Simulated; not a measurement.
# Tl2Br2C4Si2N2, a composed functional: a self-consistent calculation at fixed positions

Program: an electronic-structure code (development build), plane waves with its own PAW datasets. The cell is a stack of two films. It was generated, and needn't be a real material.

## Input

Lengths are in Å, energies in eV and positions fractional. Keys for the starting density, mixing and convergence are left out.

```yaml
crystal:
  lattice:
    - [3.77432, 0.107793, 0.02322]
    - [-0.107781, -4.149878, -0.034289]
    - [0.073608, 0.108705, 12.817567]
  atoms:
    - { symbol: Tl, position: [0.21957, 0.616889, 0.080963] }
    - { symbol: Tl, position: [0.227232, 0.641416, 0.409235] }
    - { symbol: Br, position: [0.711165, 0.126499, 0.243137] }
    - { symbol: Br, position: [0.742476, 0.150071, 0.574498] }
    - { symbol: C, position: [0.832409, 0.392209, 0.946639] }
    - { symbol: C, position: [0.868205, 0.90326, 0.792801] }
    - { symbol: Si, position: [0.364691, 0.361268, 0.801111] }
    - { symbol: Si, position: [0.373022, 0.872553, 0.944927] }
    - { symbol: "N", position: [0.645599, 0.142499, 0.872234] }
    - { symbol: "N", position: [0.103538, 0.614437, 0.875672] }
    - { symbol: C, position: [0.099702, 0.135842, 0.716208] }
    - { symbol: C, position: [0.637988, 0.633938, 0.718579] }
kpoints:
  mp_grid: { grid: [5, 4, 2], shift: [0.0, 0.5, 0.0] }
magnetization:
  spin_polarized: false
scf:
  occupations: { method: fermi_dirac }
  lower_state_search: "off"
hamiltonian:
  pseudopotentials: { kind: paw }
  xc: { exchange: { slater: 0.41, b88: 0.59 }, correlation: pbe }
basis:
  ecutwfc: 420
```

## Result

- Free energy: -31057.3076 eV per cell, -2588.1090 eV per atom (its zero depends on the PAW datasets)
- Energy extrapolated to zero smearing: -31057.2222 eV per cell
- Valence electrons: 74
- k-points at the start of the run: 20
- Spin: not polarised

Electrons near each atom are the smooth valence density's integral over a sphere (radii in Å: Tl 1.40, Br 1.40, C 1.06, Si 1.40, N 1.02). The spheres may overlap, only waves up to 11 Å⁻¹ are summed, and the values aren't ionic charges.

| Atom | Electrons |
|---|---|
| Tl 1 | 11.50 |
| Tl 2 | 11.10 |
| Br 3 | 5.96 |
| Br 4 | 5.93 |
| C 5 | 3.83 |
| C 6 | 3.90 |
| Si 7 | 5.61 |
| Si 8 | 5.00 |
| N 9 | 5.36 |
| N 10 | 5.24 |
| C 11 | 3.84 |
| C 12 | 3.63 |

Long-wave Fourier components of the smooth valence density, as its integral over the cell times exp(-iG·r), in electrons:

| h k l | d, Å | Re | Im |
|---|---|---|---|
| 0 0 1 | 12.816 | 9.31 | 7.84 |
| 0 0 2 | 6.408 | 1.03 | 9.15 |
| 0 0 3 | 4.272 | -2.90 | -7.69 |
| 0 1 0 | 4.145 | -7.19 | 5.60 |
| 0 1 -1 | 3.962 | -9.43 | -3.06 |
| 0 1 1 | 3.925 | 1.03 | 6.06 |
| 1 0 0 | 3.770 | 3.65 | -5.83 |
| 1 0 1 | 3.628 | -7.03 | -0.79 |
| 1 0 -1 | 3.606 | 9.50 | -2.84 |
| 0 1 -2 | 3.506 | -5.39 | 7.72 |
| 0 1 2 | 3.455 | -11.2 | 3.46 |
| 1 0 2 | 3.265 | 3.13 | -7.52 |
| 1 0 -2 | 3.234 | -0.49 | -9.34 |
| 0 0 4 | 3.204 | -6.81 | 0.13 |

This state isn't known to be the ground state.
